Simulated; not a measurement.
# Fe4Al2B4, r2SCAN: a self-consistent calculation at fixed positions

Program: an electronic-structure code (development build), plane waves with its own PAW datasets. The cell is a slab in vacuum. It was generated, and needn't be a real material.

## Input

Lengths are in Å, energies in eV and positions fractional. Keys for the starting density, mixing and convergence are left out.

```yaml
crystal:
  lattice:
    - [5.654787, 0.0, 0.0]
    - [0.710609, -2.880497, 0.0]
    - [0.0, 0.0, 18.580264]
  atoms:
    - { symbol: Fe, position: [0.700941, 0.1567, 0.035925] }
    - { symbol: Fe, position: [0.705956, 0.153482, 0.197546] }
    - { symbol: Fe, position: [0.289545, 0.841474, 0.040156] }
    - { symbol: Fe, position: [0.305387, 0.814505, 0.194586] }
    - { symbol: Al, position: [0.9967, 0.50415, 0.118139] }
    - { symbol: Al, position: [0.015608, 0.515953, 0.268967] }
    - { symbol: B, position: [0.578754, 0.69233, 0.114344] }
    - { symbol: B, position: [0.602263, 0.691859, 0.263775] }
    - { symbol: B, position: [0.415971, 0.294265, 0.113504] }
    - { symbol: B, position: [0.425898, 0.310347, 0.272632] }
kpoints:
  mp_grid: { grid: [4, 6, 1], shift: [0.0, 0.5, 0.0] }
magnetization:
  spin_polarized: false
scf:
  occupations: { method: fermi_dirac }
  lower_state_search: "off"
hamiltonian:
  pseudopotentials: { kind: paw }
  xc: r2scan
basis:
  ecutwfc: 500
```

## Result

- Free energy: -19644.2448 eV per cell, -1964.4245 eV per atom (its zero depends on the PAW datasets)
- Energy extrapolated to zero smearing: -19644.0686 eV per cell
- Valence electrons: 82
- k-points at the start of the run: 12
- Spin: not polarised

Electrons near each atom are the smooth valence density's integral over a sphere (radii in Å: Fe 1.40, Al 1.40, B 1.15). The spheres may overlap, only waves up to 11 Å⁻¹ are summed, and the values aren't ionic charges.

| Atom | Electrons |
|---|---|
| Fe 1 | 15.64 |
| Fe 2 | 16.53 |
| Fe 3 | 15.75 |
| Fe 4 | 16.45 |
| Al 5 | 2.41 |
| Al 6 | 2.22 |
| B 7 | 3.40 |
| B 8 | 3.25 |
| B 9 | 3.42 |
| B 10 | 3.06 |

Long-wave Fourier components of the smooth valence density, as its integral over the cell times exp(-iG·r), in electrons:

| h k l | d, Å | Re | Im |
|---|---|---|---|
| 0 0 1 | 18.580 | 46.8 | -51.9 |
| 0 0 2 | 9.290 | -3.51 | -39.6 |
| 0 0 3 | 6.193 | -4.51 | -3.10 |
| 1 0 0 | 5.490 | -21.3 | 0.21 |
| 1 0 1 | 5.265 | -11.8 | 13.5 |
| 1 0 -1 | 5.265 | -12.0 | -14.0 |
| 1 0 2 | 4.726 | 0.74 | 9.75 |
| 1 0 -2 | 4.726 | 2.48 | -11.0 |
| 0 0 4 | 4.645 | 21.2 | 0.34 |
| 1 0 3 | 4.108 | -0.24 | 0.98 |
| 1 0 -3 | 4.108 | 3.62 | 0.08 |
| 0 0 5 | 3.716 | 27.9 | -22.5 |
| 1 0 4 | 3.546 | -6.39 | 1.92 |
| 1 0 -4 | 3.546 | -4.17 | 2.37 |

This state isn't known to be the ground state.
